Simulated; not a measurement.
# ZrPt3Au4Lu4, a composed functional: a self-consistent calculation at fixed positions

Program: an electronic-structure code (development build), plane waves with its own PAW datasets. The cell is a stack of two films. It was generated, and needn't be a real material.

## Input

Lengths are in Å, energies in eV and positions fractional. Keys for the starting density, mixing and convergence are left out.

```yaml
crystal:
  lattice:
    - [3.52231, -0.093958, 0.016145]
    - [0.093958, -3.725205, 0.022315]
    - [0.07467, -0.103203, 18.341528]
  atoms:
    - { symbol: Zr, position: [0.91633, 0.6973, 0.06892] }
    - { symbol: Pt, position: [0.987095, 0.246067, 0.202722] }
    - { symbol: Pt, position: [0.45708, 0.265029, 0.066959] }
    - { symbol: Pt, position: [0.472831, 0.731129, 0.203127] }
    - { symbol: Au, position: [0.249847, 0.116143, 0.410532] }
    - { symbol: Au, position: [0.273217, 0.206689, 0.599208] }
    - { symbol: Au, position: [0.333103, 0.162848, 0.778885] }
    - { symbol: Au, position: [0.265744, 0.163861, 0.931944] }
    - { symbol: Lu, position: [0.807521, 0.658125, 0.324198] }
    - { symbol: Lu, position: [0.768973, 0.652197, 0.520636] }
    - { symbol: Lu, position: [0.728024, 0.677857, 0.693369] }
    - { symbol: Lu, position: [0.792829, 0.65917, 0.854392] }
kpoints:
  mp_grid: { grid: [5, 5, 1], shift: [0.5, 0.0, 0.5] }
magnetization:
  spin_polarized: false
scf:
  occupations: { method: gaussian, width: 0.1028 }
  lower_state_search: "off"
hamiltonian:
  pseudopotentials: { kind: paw }
  xc: { exchange: { b88: 0.74, slater: 0.26 }, correlation: vwn5 }
basis:
  ecutwfc: 420
```

## Result

- Free energy: -153587.3159 eV per cell, -12798.9430 eV per atom (its zero depends on the PAW datasets)
- Energy extrapolated to zero smearing: -153587.3043 eV per cell
- Valence electrons: 242
- k-points at the start of the run: 13
- Spin: not polarised

Electrons near each atom are the smooth valence density's integral over a sphere (radii in Å: Zr 1.40, Pt 1.40, Au 1.40, Lu 1.40). The spheres may overlap, only waves up to 11 Å⁻¹ are summed, and the values aren't ionic charges.

| Atom | Electrons |
|---|---|
| Zr 1 | 10.47 |
| Pt 2 | 17.30 |
| Pt 3 | 17.48 |
| Pt 4 | 17.38 |
| Au 5 | 17.92 |
| Au 6 | 18.03 |
| Au 7 | 18.13 |
| Au 8 | 18.01 |
| Lu 9 | 23.03 |
| Lu 10 | 22.90 |
| Lu 11 | 23.01 |
| Lu 12 | 23.05 |

Long-wave Fourier components of the smooth valence density, as its integral over the cell times exp(-iG·r), in electrons:

| h k l | d, Å | Re | Im |
|---|---|---|---|
| 0 0 1 | 18.340 | -2.56 | 4.86 |
| 0 0 2 | 9.170 | -16.6 | -0.42 |
| 0 0 3 | 6.113 | -13.8 | 6.75 |
| 0 0 4 | 4.585 | -7.55 | -8.38 |
| 0 1 0 | 3.721 | -16.9 | 13.0 |
| 0 0 5 | 3.668 | -5.28 | -1.81 |
| 0 1 1 | 3.655 | 4.87 | -17.4 |
| 0 1 -1 | 3.639 | 4.41 | -19.7 |
| 1 0 0 | 3.519 | -4.47 | 20.5 |
| 0 1 2 | 3.462 | -2.09 | -13.3 |
| 1 0 1 | 3.461 | -9.36 | -23.9 |
| 1 0 -1 | 3.450 | -5.42 | -3.87 |
| 0 1 -2 | 3.435 | 15.1 | -26.4 |
| 1 0 2 | 3.294 | -2.06 | -3.90 |

This state isn't known to be the ground state.
